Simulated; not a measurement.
# Np8, PBE: a self-consistent calculation at fixed positions

Program: an electronic-structure code (development build), plane waves with its own PAW datasets. The cell matches entry 9008585 of the Crystallography Open Database, at 1.042 times its volume per atom.

## Input

Lengths are in Å, energies in eV and positions fractional. Keys for the starting density, mixing and convergence are left out.

```yaml
crystal:
  lattice:
    - [4.78869775, 0.0, 0.0]
    - [0.0, 4.95497902, 0.0]
    - [0.0, 0.0, 6.75568349]
  atoms:
    - { symbol: Np, position: [0.25, 0.208, 0.036] }
    - { symbol: Np, position: [0.25, 0.292, 0.536] }
    - { symbol: Np, position: [0.75, 0.792, 0.964] }
    - { symbol: Np, position: [0.75, 0.708, 0.464] }
    - { symbol: Np, position: [0.25, 0.842, 0.319] }
    - { symbol: Np, position: [0.25, 0.658, 0.819] }
    - { symbol: Np, position: [0.75, 0.158, 0.681] }
    - { symbol: Np, position: [0.75, 0.342, 0.181] }
kpoints:
  mp_grid: { grid: [4, 4, 3], shift: [0.5, 0.5, 0.5] }
magnetization:
  spin_polarized: false
scf:
  occupations: { method: fermi_dirac }
hamiltonian:
  pseudopotentials: { kind: paw }
  xc: pbe
basis:
  ecutwfc: 420
```

## Result

- Free energy: -116517.2035 eV per cell, -14564.6504 eV per atom (its zero depends on the PAW datasets)
- Energy extrapolated to zero smearing: -116516.8291 eV per cell
- Valence electrons: 120
- k-points at the start of the run: 8
- Spin: not polarised

Electrons near each atom are the smooth valence density's integral over a sphere (radii in Å: Np 1.40). The spheres may overlap, only waves up to 11 Å⁻¹ are summed, and the values aren't ionic charges.

| Atom | Electrons |
|---|---|
| Np 1 | 12.94 |
| Np 2 | 12.94 |
| Np 3 | 12.94 |
| Np 4 | 12.94 |
| Np 5 | 12.88 |
| Np 6 | 12.88 |
| Np 7 | 12.88 |
| Np 8 | 12.88 |

Long-wave Fourier components of the smooth valence density, as the integral over the cell of the density times exp(-iG·r), in electrons:

| h k l | d, Å | Re | Im |
|---|---|---|---|
| 0 1 1 | 3.995 | 0.94 | 0.00 |
| 0 1 -1 | 3.995 | 0.94 | 0.00 |
| 1 1 0 | 3.443 | -4.11 | 0.00 |
| 1 -1 0 | 3.443 | 4.11 | 0.00 |
| 0 0 2 | 3.378 | 7.79 | 0.00 |
| 1 1 1 | 3.068 | -15.2 | 0.00 |
| 1 1 -1 | 3.068 | 15.2 | 0.00 |
| 1 -1 1 | 3.068 | -15.2 | 0.00 |
| 1 -1 -1 | 3.068 | 15.2 | 0.00 |
| 0 1 2 | 2.791 | -24.9 | 0.00 |
| 0 1 -2 | 2.791 | 24.9 | 0.00 |
| 1 0 2 | 2.760 | 7.23 | 0.00 |
| 1 0 -2 | 2.760 | -7.23 | 0.00 |
| 0 2 0 | 2.478 | -23.2 | 0.00 |

This state isn't known to be the ground state.
